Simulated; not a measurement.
# BaSnAg2Se4, a composed functional: a self-consistent calculation at fixed positions

Program: an electronic-structure code (development build), plane waves with its own PAW datasets. The cell is disordered. It was generated, and needn't be a real material.

## Input

Lengths are in Å, energies in eV and positions fractional. Keys for the starting density, mixing and convergence are left out.

```yaml
crystal:
  lattice:
    - [7.116989, -0.467521, 0.759848]
    - [-0.534042, 5.288965, 0.985195]
    - [-0.80018, 0.565322, 6.497396]
  atoms:
    - { symbol: Ba, position: [0.588884, 0.187309, 0.382087] }
    - { symbol: Sn, position: [0.905377, 0.780231, 0.214846] }
    - { symbol: Ag, position: [0.959815, 0.19368, 0.776712] }
    - { symbol: Ag, position: [0.107047, 0.295638, 0.281598] }
    - { symbol: Se, position: [0.193173, 0.764685, 0.904725] }
    - { symbol: Se, position: [0.57808, 0.928497, 0.954483] }
    - { symbol: Se, position: [0.823318, 0.700119, 0.669706] }
    - { symbol: Se, position: [0.326646, 0.524594, 0.618244] }
kpoints:
  mp_grid: { grid: [3, 4, 3], shift: [0.5, 0.5, 0.0] }
magnetization:
  spin_polarized: false
scf:
  occupations: { method: fermi_dirac }
  lower_state_search: "off"
hamiltonian:
  pseudopotentials: { kind: paw }
  xc: { exchange: r2scan, correlation: pbesol }
basis:
  ecutwfc: 500
```

## Result

- Free energy: -49184.6864 eV per cell, -6148.0858 eV per atom (its zero depends on the PAW datasets)
- Energy extrapolated to zero smearing: -49184.5927 eV per cell
- Valence electrons: 126
- k-points at the start of the run: 18
- Spin: not polarised

Electrons near each atom are the smooth valence density's integral over a sphere (radii in Å: Ba 1.40, Sn 1.40, Ag 1.40, Se 1.40). The spheres may overlap, only waves up to 11 Å⁻¹ are summed, and the values aren't ionic charges.

| Atom | Electrons |
|---|---|
| Ba 1 | 7.29 |
| Sn 2 | 12.06 |
| Ag 3 | 17.84 |
| Ag 4 | 17.87 |
| Se 5 | 14.74 |
| Se 6 | 14.86 |
| Se 7 | 14.85 |
| Se 8 | 14.82 |

Long-wave Fourier components of the smooth valence density, as its integral over the cell times exp(-iG·r), in electrons:

| h k l | d, Å | Re | Im |
|---|---|---|---|
| 1 0 0 | 7.098 | 26.0 | -2.20 |
| 0 0 1 | 6.314 | 4.81 | 18.3 |
| 0 1 0 | 5.143 | 1.35 | 9.19 |
| 1 0 1 | 4.762 | -2.74 | -1.83 |
| 1 0 -1 | 4.675 | 2.64 | 2.48 |
| 0 1 1 | 4.669 | 9.75 | 13.4 |
| 1 -1 0 | 4.478 | 4.29 | 27.5 |
| 1 -1 -1 | 4.125 | -10.2 | 6.90 |
| 1 1 0 | 3.909 | -12.2 | 9.01 |
| 1 1 1 | 3.709 | 5.58 | 13.4 |
| 2 0 0 | 3.549 | 4.39 | -0.78 |
| 0 1 -1 | 3.538 | 35.9 | 14.9 |
| 1 -1 1 | 3.312 | -27.5 | -4.52 |
| 0 0 2 | 3.157 | -23.2 | 5.13 |

This state isn't known to be the ground state.
